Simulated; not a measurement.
# BaO3Co, r2SCAN: a self-consistent calculation at fixed positions

Program: an electronic-structure code (development build), plane waves with its own PAW datasets. The cell is a known structure type with other elements put in, at an estimated volume. It was generated, and needn't be a real material.

## Input

Lengths are in Å, energies in eV and positions fractional. Keys for the starting density, mixing and convergence are left out.

```yaml
crystal:
  lattice:
    - [3.98855906, 0.0, 0.0]
    - [0.0, 3.98855906, 0.0]
    - [0.0, 0.0, 3.98855906]
  atoms:
    - { symbol: Ba, position: [0.0, 0.0, 0.0] }
    - { symbol: O, position: [0.5, 0.5, 0.0] }
    - { symbol: O, position: [0.0, 0.5, 0.5] }
    - { symbol: O, position: [0.5, 0.0, 0.5] }
    - { symbol: Co, position: [0.5, 0.5, 0.5] }
kpoints:
  mp_grid: { grid: [5, 5, 5], shift: [0.5, 0.5, 0.5] }
magnetization:
  spin_polarized: false
scf:
  occupations: { method: gaussian, width: 0.0368 }
  lower_state_search: "off"
hamiltonian:
  pseudopotentials: { kind: paw }
  xc: r2scan
basis:
  ecutwfc: 500
```

## Result

- Free energy: -12802.3897 eV per cell, -2560.4779 eV per atom (its zero depends on the PAW datasets)
- Energy extrapolated to zero smearing: -12802.3860 eV per cell
- Valence electrons: 45
- k-points at the start of the run: 10
- Spin: not polarised

Electrons near each atom are the smooth valence density's integral over a sphere (radii in Å: Ba 1.40, O 0.95, Co 1.39). The spheres may overlap, only waves up to 11 Å⁻¹ are summed, and the values aren't ionic charges.

| Atom | Electrons |
|---|---|
| Ba 1 | 7.40 |
| O 2 | 5.61 |
| O 3 | 5.61 |
| O 4 | 5.61 |
| Co 5 | 16.92 |

Long-wave Fourier components of the smooth valence density, as the integral over the cell of the density times exp(-iG·r), in electrons:

| h k l | d, Å | Re | Im |
|---|---|---|---|
| 0 0 1 | 3.989 | -13.8 | 0.00 |
| 0 1 0 | 3.989 | -13.8 | 0.00 |
| 1 0 0 | 3.989 | -13.8 | 0.00 |
| 0 1 1 | 2.820 | 10.7 | 0.00 |
| 0 1 -1 | 2.820 | 10.7 | 0.00 |
| 1 0 1 | 2.820 | 10.7 | 0.00 |
| 1 0 -1 | 2.820 | 10.7 | 0.00 |
| 1 1 0 | 2.820 | 10.7 | 0.00 |
| 1 -1 0 | 2.820 | 10.7 | 0.00 |
| 1 1 1 | 2.303 | 1.88 | 0.00 |
| 1 1 -1 | 2.303 | 1.88 | 0.00 |
| 1 -1 1 | 2.303 | 1.88 | 0.00 |
| 1 -1 -1 | 2.303 | 1.88 | 0.00 |
| 0 0 2 | 1.994 | 19.3 | 0.00 |

This state isn't known to be the ground state. Spin polarisation was switched off, and a magnetic state may lie much lower.
